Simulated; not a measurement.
# Ni2La3N3B2, r2SCAN: a self-consistent calculation at fixed positions

Program: an electronic-structure code (development build), plane waves with its own PAW datasets. The cell is disordered. It was generated, and needn't be a real material.

## Input

Lengths are in Å, energies in eV and positions fractional. Keys for the starting density, mixing and convergence are left out.

```yaml
crystal:
  lattice:
    - [5.800107, 0.275469, 1.630952]
    - [0.122846, 6.336584, 0.313831]
    - [-0.370665, 0.809421, 4.109642]
  atoms:
    - { symbol: Ni, position: [0.192364, 0.025176, 0.624088] }
    - { symbol: Ni, position: [0.099434, 0.584931, 0.756503] }
    - { symbol: La, position: [0.41571, 0.410296, 0.296905] }
    - { symbol: La, position: [0.611283, 0.819808, 0.691281] }
    - { symbol: "N", position: [0.785682, 0.672745, 0.197105] }
    - { symbol: "N", position: [0.785076, 0.455546, 0.686202] }
    - { symbol: "N", position: [0.148331, 0.786894, 0.038216] }
    - { symbol: La, position: [0.925845, 0.186094, 0.141272] }
    - { symbol: B, position: [0.65408, 0.209713, 0.73011] }
    - { symbol: B, position: [0.469587, 0.033563, 0.156695] }
kpoints:
  mp_grid: { grid: [3, 3, 5], shift: [0.5, 0.5, 0.5] }
magnetization:
  spin_polarized: false
scf:
  occupations: { method: fermi_dirac, width: 0.0119 }
  lower_state_search: "off"
hamiltonian:
  pseudopotentials: { kind: paw }
  xc: r2scan
basis:
  ecutwfc: 500
```

## Result

- Free energy: -31947.4062 eV per cell, -3194.7406 eV per atom (its zero depends on the PAW datasets)
- Energy extrapolated to zero smearing: -31947.4047 eV per cell
- Valence electrons: 90
- k-points at the start of the run: 23
- Spin: not polarised

Electrons near each atom are the smooth valence density's integral over a sphere (radii in Å: Ni 1.38, La 1.40, N 1.02, B 1.15). The spheres may overlap, only waves up to 11 Å⁻¹ are summed, and the values aren't ionic charges.

| Atom | Electrons |
|---|---|
| Ni 1 | 17.78 |
| Ni 2 | 17.58 |
| La 3 | 8.37 |
| La 4 | 8.47 |
| N 5 | 4.51 |
| N 6 | 4.72 |
| N 7 | 4.55 |
| La 8 | 8.39 |
| B 9 | 2.88 |
| B 10 | 2.57 |

Long-wave Fourier components of the smooth valence density, as its integral over the cell times exp(-iG·r), in electrons:

| h k l | d, Å | Re | Im |
|---|---|---|---|
| 0 1 0 | 6.158 | -0.44 | 5.59 |
| 1 0 0 | 5.920 | 14.2 | -13.6 |
| 1 1 0 | 4.343 | -1.88 | -4.12 |
| 1 -1 0 | 4.197 | -5.53 | -10.8 |
| 0 0 1 | 4.020 | -5.91 | 20.4 |
| 0 1 1 | 3.787 | -17.4 | 2.65 |
| 1 0 1 | 3.635 | 16.1 | 19.3 |
| 1 1 1 | 3.499 | 4.20 | 2.50 |
| 1 0 -1 | 3.084 | -9.10 | -5.51 |
| 0 2 0 | 3.079 | 13.9 | -13.4 |
| 0 1 -1 | 3.061 | 1.54 | 4.47 |
| 2 0 0 | 2.960 | -7.42 | -20.4 |
| 1 -1 -1 | 2.950 | -14.3 | 22.2 |
| 1 -1 1 | 2.858 | -1.60 | -7.24 |

This state isn't known to be the ground state.
